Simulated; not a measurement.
# I6Ga2, a composed functional: a self-consistent calculation at fixed positions

Program: an electronic-structure code (development build), plane waves with its own PAW datasets. The cell is a known structure type with other elements put in, then strained and with its atoms displaced. It was generated, and needn't be a real material.

## Input

Lengths are in Å, energies in eV and positions fractional. Keys for the starting density, mixing and convergence are left out.

```yaml
crystal:
  lattice:
    - [7.111572, 0.059413, 0.050592]
    - [-3.504333, 6.101036, -0.161541]
    - [-3.486197, 1.85081, 7.367165]
  atoms:
    - { symbol: I, position: [0.397377, 0.218737, 0.265147] }
    - { symbol: I, position: [0.736886, 0.908716, 0.229874] }
    - { symbol: I, position: [0.085716, 0.592019, 0.25158] }
    - { symbol: I, position: [0.604324, 0.790704, 0.726981] }
    - { symbol: I, position: [0.235173, 0.078889, 0.73389] }
    - { symbol: I, position: [0.926025, 0.417532, 0.742934] }
    - { symbol: Ga, position: [0.061751, 0.968923, 0.148737] }
    - { symbol: Ga, position: [0.941142, 0.103419, 0.82968] }
kpoints:
  mp_grid: { grid: [2, 2, 1], shift: [0, 0, 0] }
magnetization:
  spin_polarized: false
scf:
  occupations: { method: fermi_dirac }
hamiltonian:
  pseudopotentials: { kind: paw }
  xc:
    exchange: pbe
    correlation: pbe
    exx: { coeff: 0.247, omega: 0.245 }
basis:
  ecutwfc: 420
```

## Result

The hybrid ran on the mesh above. Its free energy and density were then corrected to a 3×3×3 mesh, by adding the change that a PBE run showed between the two meshes.

- Free energy: -52671.8588 eV per cell, -6583.9824 eV per atom (its zero depends on the PAW datasets)
- Valence electrons: 128
- k-points at the start of the run: 4
- Spin: not polarised

Electrons near each atom are the smooth valence density's integral over a sphere (radii in Å: I 1.40, Ga 1.40). The spheres may overlap, only waves up to 11 Å⁻¹ are summed, and the values aren't ionic charges.

| Atom | Electrons |
|---|---|
| I 1 | 15.22 |
| I 2 | 15.12 |
| I 3 | 15.11 |
| I 4 | 15.13 |
| I 5 | 15.08 |
| I 6 | 15.36 |
| Ga 7 | 12.46 |
| Ga 8 | 12.70 |

Long-wave Fourier components of the smooth valence density, as its integral over the cell times exp(-iG·r), in electrons:

| h k l | d, Å | Re | Im |
|---|---|---|---|
| 0 0 1 | 7.432 | 8.78 | 0.80 |
| 0 1 0 | 5.975 | 27.2 | -3.12 |
| 1 0 0 | 5.955 | 23.8 | -1.03 |
| 1 -1 -1 | 5.836 | 24.4 | 4.77 |
| 1 0 -1 | 5.438 | 22.4 | -1.85 |
| 1 -1 0 | 5.434 | 13.1 | 4.60 |
| 0 1 1 | 5.271 | 20.2 | -0.70 |
| 0 1 -1 | 4.217 | 1.32 | -0.69 |
| 1 0 1 | 4.124 | 2.94 | 5.24 |
| 1 -1 -2 | 4.047 | 3.50 | 2.41 |
| 0 0 2 | 3.716 | -78.2 | -8.44 |
| 1 -1 1 | 3.662 | -7.39 | 0.86 |
| 1 0 -2 | 3.636 | -8.27 | 0.95 |
| 1 1 0 | 3.568 | -21.7 | -4.63 |

This state isn't known to be the ground state.
